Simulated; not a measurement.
# Mo6NaSe8, PBE +U: a self-consistent calculation at fixed positions

Program: an electronic-structure code (development build), plane waves with its own PAW datasets. The cell is a slab in vacuum. It was generated, and needn't be a real material.

## Input

Lengths are in Å, energies in eV and positions fractional. Keys for the starting density, mixing and convergence are left out.

```yaml
crystal:
  lattice:
    - [9.487151, 0.0, 0.0]
    - [-4.954082, 8.260166, 0.0]
    - [0.0, 0.0, 15.998064]
  atoms:
    - { symbol: Mo, position: [0.240391, 0.082449, 0.234056], spin: 2.0 }
    - { symbol: Mo, position: [0.303036, 0.543931, 0.056604], spin: 2.0 }
    - { symbol: Mo, position: [0.026991, 0.805235, 0.152287], spin: 2.0 }
    - { symbol: Mo, position: [0.393368, 0.327716, 0.046471], spin: 2.0 }
    - { symbol: Mo, position: [0.310875, 0.816994, 0.196928], spin: -2.0 }
    - { symbol: Mo, position: [0.609468, 0.576227, 0.105085], spin: -2.0 }
    - { symbol: Na, position: [0.796925, 0.179957, 0.125674] }
    - { symbol: Se, position: [0.258591, 0.961939, 0.061846] }
    - { symbol: Se, position: [0.536779, 0.80655, 0.138475] }
    - { symbol: Se, position: [0.086703, 0.260608, 0.015103] }
    - { symbol: Se, position: [0.356699, 0.391464, 0.209442] }
    - { symbol: Se, position: [0.051759, 0.568264, 0.133366] }
    - { symbol: Se, position: [0.903751, 0.769483, 0.026585] }
    - { symbol: Se, position: [0.967166, 0.038944, 0.184689] }
    - { symbol: Se, position: [0.642896, 0.327712, 0.086466] }
kpoints:
  mp_grid: { grid: [3, 2, 1], shift: [0.5, 0.5, 0.0] }
magnetization:
  spin_polarized: true
scf:
  occupations: { method: cold, width: 0.2621 }
hamiltonian:
  pseudopotentials: { kind: paw }
  xc: pbe
  hubbard:
    sites: [{ species: Mo, l: d, u_eff: 1.83 }]
    projectors: all-electron-ortho-atomic
basis:
  ecutwfc: 420
```

## Result

- Free energy: -74956.6922 eV per cell, -4997.1128 eV per atom (its zero depends on the PAW datasets)
- Energy extrapolated to zero smearing: -74956.7012 eV per cell
- Valence electrons: 221
- k-points at the start of the run: 3
- Spin: collinear

Electrons near each atom are the smooth valence density's integral over a sphere (radii in Å: Mo 1.40, Na 1.40, Se 1.40). The spheres may overlap, only waves up to 11 Å⁻¹ are summed, and the values aren't ionic charges. The spin moments are the program's own, from other spheres that don't overlap.

| Atom | Electrons | Spin moment, μB |
|---|---|---|
| Mo 1 | 12.40 | 2.22 |
| Mo 2 | 12.44 | 2.13 |
| Mo 3 | 12.94 | -0.09 |
| Mo 4 | 12.67 | 0.25 |
| Mo 5 | 12.50 | -1.83 |
| Mo 6 | 12.61 | -1.28 |
| Na 7 | 8.30 | 0.00 |
| Se 8 | 14.99 | 0.03 |
| Se 9 | 15.17 | 0.01 |
| Se 10 | 14.97 | -0.10 |
| Se 11 | 14.99 | -0.06 |
| Se 12 | 15.12 | 0.02 |
| Se 13 | 15.13 | 0.04 |
| Se 14 | 14.99 | -0.09 |
| Se 15 | 15.10 | 0.05 |

Long-wave Fourier components of the smooth valence density, as its integral over the cell times exp(-iG·r), in electrons:

| h k l | d, Å | Re | Im |
|---|---|---|---|
| 0 0 1 | 15.998 | 147 | -133 |
| 1 -1 0 | 8.317 | 33.3 | -15.9 |
| 0 1 0 | 8.260 | -2.56 | 5.22 |
| 1 0 0 | 8.136 | 7.31 | -42.9 |
| 0 0 2 | 7.999 | 15.8 | -138 |
| 1 -1 1 | 7.379 | 10.8 | -25.4 |
| 1 -1 -1 | 7.379 | 29.6 | 4.83 |
| 0 1 1 | 7.340 | -3.73 | -4.04 |
| 0 1 -1 | 7.340 | -21.4 | 9.74 |
| 1 0 1 | 7.252 | -22.9 | -18.5 |
| 1 0 -1 | 7.252 | 35.3 | -18.6 |
| 1 -1 2 | 5.765 | -3.67 | -8.81 |
| 1 -1 -2 | 5.765 | 13.9 | -0.35 |
| 0 1 2 | 5.746 | -7.08 | -0.57 |

This state isn't known to be the ground state.
